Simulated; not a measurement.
# Bi2Ga2Se4, a composed functional: a self-consistent calculation at fixed positions

Program: an electronic-structure code (development build), plane waves with its own PAW datasets. The cell is a known structure type with other elements put in, at an estimated volume. It was generated, and needn't be a real material.

## Input

Lengths are in Å, energies in eV and positions fractional. Keys for the starting density, mixing and convergence are left out.

```yaml
crystal:
  lattice:
    - [0.0, 0.0, 6.4664]
    - [4.057498, -4.057498, 3.2332]
    - [4.057498, 4.057498, -3.2332]
  atoms:
    - { symbol: Bi, position: [0.25, 0.0, 0.0] }
    - { symbol: Bi, position: [0.75, 0.0, 0.0] }
    - { symbol: Ga, position: [0.75, 0.5, 0.5] }
    - { symbol: Ga, position: [0.25, 0.5, 0.5] }
    - { symbol: Se, position: [0.657, 0.5, 0.814] }
    - { symbol: Se, position: [0.157, 0.186, 0.5] }
    - { symbol: Se, position: [0.343, 0.5, 0.186] }
    - { symbol: Se, position: [0.843, 0.814, 0.5] }
kpoints:
  mp_grid: { grid: [4, 3, 3], shift: [0.0, 0.5, 0.5] }
magnetization:
  spin_polarized: false
scf:
  occupations: { method: fermi_dirac }
  lower_state_search: "off"
hamiltonian:
  pseudopotentials: { kind: paw }
  xc: { exchange: r2scan, correlation: pbe }
basis:
  ecutwfc: 500
```

## Result

- Free energy: -54310.1256 eV per cell, -6788.7657 eV per atom (its zero depends on the PAW datasets)
- Energy extrapolated to zero smearing: -54310.0390 eV per cell
- Valence electrons: 120
- k-points at the start of the run: 14
- Spin: not polarised

Electrons near each atom are the smooth valence density's integral over a sphere (radii in Å: Bi 1.40, Ga 1.40, Se 1.40). The spheres may overlap, only waves up to 11 Å⁻¹ are summed, and the values aren't ionic charges.

| Atom | Electrons |
|---|---|
| Bi 1 | 12.56 |
| Bi 2 | 12.56 |
| Ga 3 | 12.15 |
| Ga 4 | 12.15 |
| Se 5 | 15.07 |
| Se 6 | 15.07 |
| Se 7 | 15.07 |
| Se 8 | 15.07 |

Long-wave Fourier components of the smooth valence density, as its integral over the cell times exp(-iG·r), in electrons:

| h k l | d, Å | Re | Im |
|---|---|---|---|
| 0 0 1 | 5.738 | -15.8 | 0.00 |
| 0 1 0 | 5.738 | -15.8 | 0.00 |
| 0 1 1 | 4.058 | 21.1 | 0.00 |
| 0 1 -1 | 4.058 | 21.1 | 0.00 |
| 2 1 -1 | 3.233 | 10.4 | 0.00 |
| 1 0 1 | 3.165 | -34.6 | 0.00 |
| 1 0 -2 | 3.165 | 34.6 | 0.00 |
| 1 1 1 | 3.165 | 34.6 | 0.00 |
| 1 1 -2 | 3.165 | -34.6 | 0.00 |
| 1 2 0 | 3.165 | -34.6 | 0.00 |
| 1 2 -1 | 3.165 | 34.6 | 0.00 |
| 1 -1 0 | 3.165 | 34.6 | 0.00 |
| 1 -1 -1 | 3.165 | -34.6 | 0.00 |
| 0 0 2 | 2.869 | 39.0 | 0.00 |

This state isn't known to be the ground state.
